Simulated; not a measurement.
# Pb2Li2P2, r2SCAN: a self-consistent calculation at fixed positions

Program: an electronic-structure code (development build), plane waves with its own PAW datasets. The cell is a known structure type with other elements put in, at an estimated volume. It was generated, and needn't be a real material.

## Input

Lengths are in Å, energies in eV and positions fractional. Keys for the starting density, mixing and convergence are left out.

```yaml
crystal:
  lattice:
    - [4.222906, 0.0, 0.0]
    - [0.0, 4.222906, 0.0]
    - [0.0, 0.0, 7.042457]
  atoms:
    - { symbol: Pb, position: [0.0, 0.0, 0.0] }
    - { symbol: Pb, position: [0.5, 0.5, 0.0] }
    - { symbol: Li, position: [0.5, 0.0, 0.659] }
    - { symbol: Li, position: [0.0, 0.5, 0.341] }
    - { symbol: P, position: [0.5, 0.0, 0.219] }
    - { symbol: P, position: [0.0, 0.5, 0.781] }
kpoints:
  mp_grid: { grid: [4, 4, 3], shift: [0.5, 0.5, 0.0] }
magnetization:
  spin_polarized: false
scf:
  occupations: { method: gaussian, width: 0.0232 }
  lower_state_search: "off"
hamiltonian:
  pseudopotentials: { kind: paw }
  xc: r2scan
basis:
  ecutwfc: 500
```

## Result

- Free energy: -25766.6832 eV per cell, -4294.4472 eV per atom (its zero depends on the PAW datasets)
- Energy extrapolated to zero smearing: -25766.6818 eV per cell
- Valence electrons: 44
- k-points at the start of the run: 6
- Spin: not polarised

Electrons near each atom are the smooth valence density's integral over a sphere (radii in Å: Pb 1.40, Li 1.40, P 1.39). The spheres may overlap, only waves up to 11 Å⁻¹ are summed, and the values aren't ionic charges.

| Atom | Electrons |
|---|---|
| Pb 1 | 12.41 |
| Pb 2 | 12.41 |
| Li 3 | 2.38 |
| Li 4 | 2.38 |
| P 5 | 4.63 |
| P 6 | 4.63 |

Long-wave Fourier components of the smooth valence density, as its integral over the cell times exp(-iG·r), in electrons:

| h k l | d, Å | Re | Im |
|---|---|---|---|
| 0 0 1 | 7.043 | 23.3 | 0.00 |
| 0 1 1 | 3.622 | 0.00 | -1.71 |
| 0 1 -1 | 3.622 | 0.00 | 1.71 |
| 1 0 1 | 3.622 | 0.00 | 1.71 |
| 1 0 -1 | 3.622 | 0.00 | -1.71 |
| 0 0 2 | 3.521 | 11.2 | 0.00 |
| 1 1 0 | 2.986 | 7.85 | 0.00 |
| 1 -1 0 | 2.986 | 7.85 | 0.00 |
| 1 1 1 | 2.749 | 14.9 | 0.00 |
| 1 1 -1 | 2.749 | 14.9 | 0.00 |
| 1 -1 1 | 2.749 | 14.9 | 0.00 |
| 1 -1 -1 | 2.749 | 14.9 | 0.00 |
| 0 1 2 | 2.704 | 0.00 | -4.20 |
| 0 1 -2 | 2.704 | 0.00 | 4.20 |

This state isn't known to be the ground state.
